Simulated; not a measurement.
# Ag4S6Pd2, r2SCAN: a self-consistent calculation at fixed positions

Program: an electronic-structure code (development build), plane waves with its own PAW datasets. The cell is a known structure type with other elements put in, at an estimated volume. It was generated, and needn't be a real material.

## Input

Lengths are in Å, energies in eV and positions fractional. Keys for the starting density, mixing and convergence are left out.

```yaml
crystal:
  lattice:
    - [3.231385, 5.510457, 0.0]
    - [3.231385, -5.510457, 0.0]
    - [3.032633, 0.0, -6.673022]
  atoms:
    - { symbol: Ag, position: [0.4844, 0.9346, 0.8692] }
    - { symbol: Ag, position: [0.9346, 0.4844, 0.3692] }
    - { symbol: S, position: [0.8171, 0.0569, 0.5557] }
    - { symbol: S, position: [0.0569, 0.8171, 0.0557] }
    - { symbol: Ag, position: [0.1506, 0.276, 0.906] }
    - { symbol: Ag, position: [0.276, 0.1506, 0.406] }
    - { symbol: Pd, position: [0.6013, 0.7987, 0.4] }
    - { symbol: Pd, position: [0.7987, 0.6013, 0.9] }
    - { symbol: S, position: [0.7449, 0.2205, 0.0309] }
    - { symbol: S, position: [0.2205, 0.7449, 0.5309] }
    - { symbol: S, position: [0.5036, 0.4138, 0.5972] }
    - { symbol: S, position: [0.4138, 0.5036, 0.0972] }
kpoints:
  mp_grid: { grid: [4, 4, 3], shift: [0.0, 0.0, 0.0] }
magnetization:
  spin_polarized: false
scf:
  occupations: { method: fermi_dirac }
  lower_state_search: "off"
hamiltonian:
  pseudopotentials: { kind: paw }
  xc: r2scan
basis:
  ecutwfc: 500
```

## Result

- Free energy: -49820.9629 eV per cell, -4151.7469 eV per atom (its zero depends on the PAW datasets)
- Energy extrapolated to zero smearing: -49820.8260 eV per cell
- Valence electrons: 148
- k-points at the start of the run: 17
- Spin: not polarised

Electrons near each atom are the smooth valence density's integral over a sphere (radii in Å: Ag 1.40, S 1.32, Pd 1.40). The spheres may overlap, only waves up to 11 Å⁻¹ are summed, and the values aren't ionic charges.

| Atom | Electrons |
|---|---|
| Ag 1 | 18.10 |
| Ag 2 | 18.10 |
| S 3 | 5.41 |
| S 4 | 5.41 |
| Ag 5 | 18.13 |
| Ag 6 | 18.13 |
| Pd 7 | 17.39 |
| Pd 8 | 17.39 |
| S 9 | 5.39 |
| S 10 | 5.39 |
| S 11 | 5.37 |
| S 12 | 5.37 |

Long-wave Fourier components of the smooth valence density, as its integral over the cell times exp(-iG·r), in electrons:

| h k l | d, Å | Re | Im |
|---|---|---|---|
| 1 -1 0 | 5.511 | 1.12 | 0.00 |
| 0 1 0 | 5.190 | -3.72 | -0.43 |
| 1 0 0 | 5.190 | -3.72 | -0.43 |
| 0 1 1 | 5.096 | -3.85 | 4.37 |
| 1 0 1 | 5.096 | 3.85 | -4.37 |
| 1 -1 1 | 4.249 | -3.26 | -0.14 |
| 1 -1 -1 | 4.249 | 3.26 | -0.14 |
| 0 1 -1 | 3.521 | -3.54 | -8.19 |
| 1 0 -1 | 3.521 | 3.54 | 8.19 |
| 0 1 2 | 3.434 | 1.79 | -1.83 |
| 1 0 2 | 3.434 | 1.79 | -1.83 |
| 0 0 2 | 3.337 | 28.5 | 63.8 |
| 1 -2 0 | 3.116 | -0.71 | 29.8 |
| 2 -1 0 | 3.116 | -0.71 | -29.8 |

This state isn't known to be the ground state.
